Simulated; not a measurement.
# Si2Lu2Al, PBE: a self-consistent calculation at fixed positions

Program: an electronic-structure code (development build), plane waves with its own PAW datasets. The cell is a crystal's, with a point defect. It was generated, and needn't be a real material.

## Input

Lengths are in Å, energies in eV and positions fractional. Keys for the starting density, mixing and convergence are left out.

```yaml
crystal:
  lattice:
    - [-0.00606, -0.008208, 4.04687]
    - [4.349477, -2.925771, 2.022869]
    - [4.324325, 2.879377, -2.035616]
  atoms:
    - { symbol: Si, position: [0.471854, 0.712104, 0.686897] }
    - { symbol: Lu, position: [0.680558, 0.190707, 0.320006] }
    - { symbol: Si, position: [0.685876, 0.714841, 0.224513] }
    - { symbol: Lu, position: [0.22393, 0.318245, 0.709079] }
    - { symbol: Al, position: [0.043442, 0.946091, 0.010496] }
kpoints:
  mp_grid: { grid: [5, 4, 4], shift: [0.5, 0.0, 0.5] }
magnetization:
  spin_polarized: false
scf:
  occupations: { method: fermi_dirac }
  lower_state_search: "off"
hamiltonian:
  pseudopotentials: { kind: paw }
  xc: pbe
basis:
  ecutwfc: 420
```

## Result

- Free energy: -31273.0006 eV per cell, -6254.6001 eV per atom (its zero depends on the PAW datasets)
- Energy extrapolated to zero smearing: -31272.9535 eV per cell
- Valence electrons: 61
- k-points at the start of the run: 40
- Spin: not polarised

Electrons near each atom are the smooth valence density's integral over a sphere (radii in Å: Si 1.40, Lu 1.40, Al 1.40). The spheres may overlap, only waves up to 11 Å⁻¹ are summed, and the values aren't ionic charges.

| Atom | Electrons |
|---|---|
| Si 1 | 3.11 |
| Lu 2 | 22.99 |
| Si 3 | 3.58 |
| Lu 4 | 23.16 |
| Al 5 | 2.39 |

Long-wave Fourier components of the smooth valence density, as its integral over the cell times exp(-iG·r), in electrons:

| h k l | d, Å | Re | Im |
|---|---|---|---|
| 0 1 0 | 4.843 | -0.68 | -33.5 |
| 0 0 1 | 4.796 | -13.3 | 1.10 |
| 0 1 1 | 4.337 | 1.48 | -2.24 |
| 1 0 -1 | 3.671 | -31.6 | -11.8 |
| 1 1 0 | 3.663 | -4.94 | 16.2 |
| 1 1 -1 | 3.325 | -8.06 | 20.3 |
| 1 0 0 | 3.312 | -5.82 | -0.56 |
| 0 1 -1 | 2.898 | -1.09 | 22.8 |
| 1 2 0 | 2.643 | 26.0 | 6.24 |
| 1 -1 -1 | 2.643 | 13.5 | -28.5 |
| 1 0 -2 | 2.634 | 21.7 | 9.70 |
| 1 1 1 | 2.621 | 5.68 | -29.4 |
| 0 2 1 | 2.598 | -13.2 | 2.21 |
| 0 1 2 | 2.576 | 7.34 | 28.2 |

This state isn't known to be the ground state.
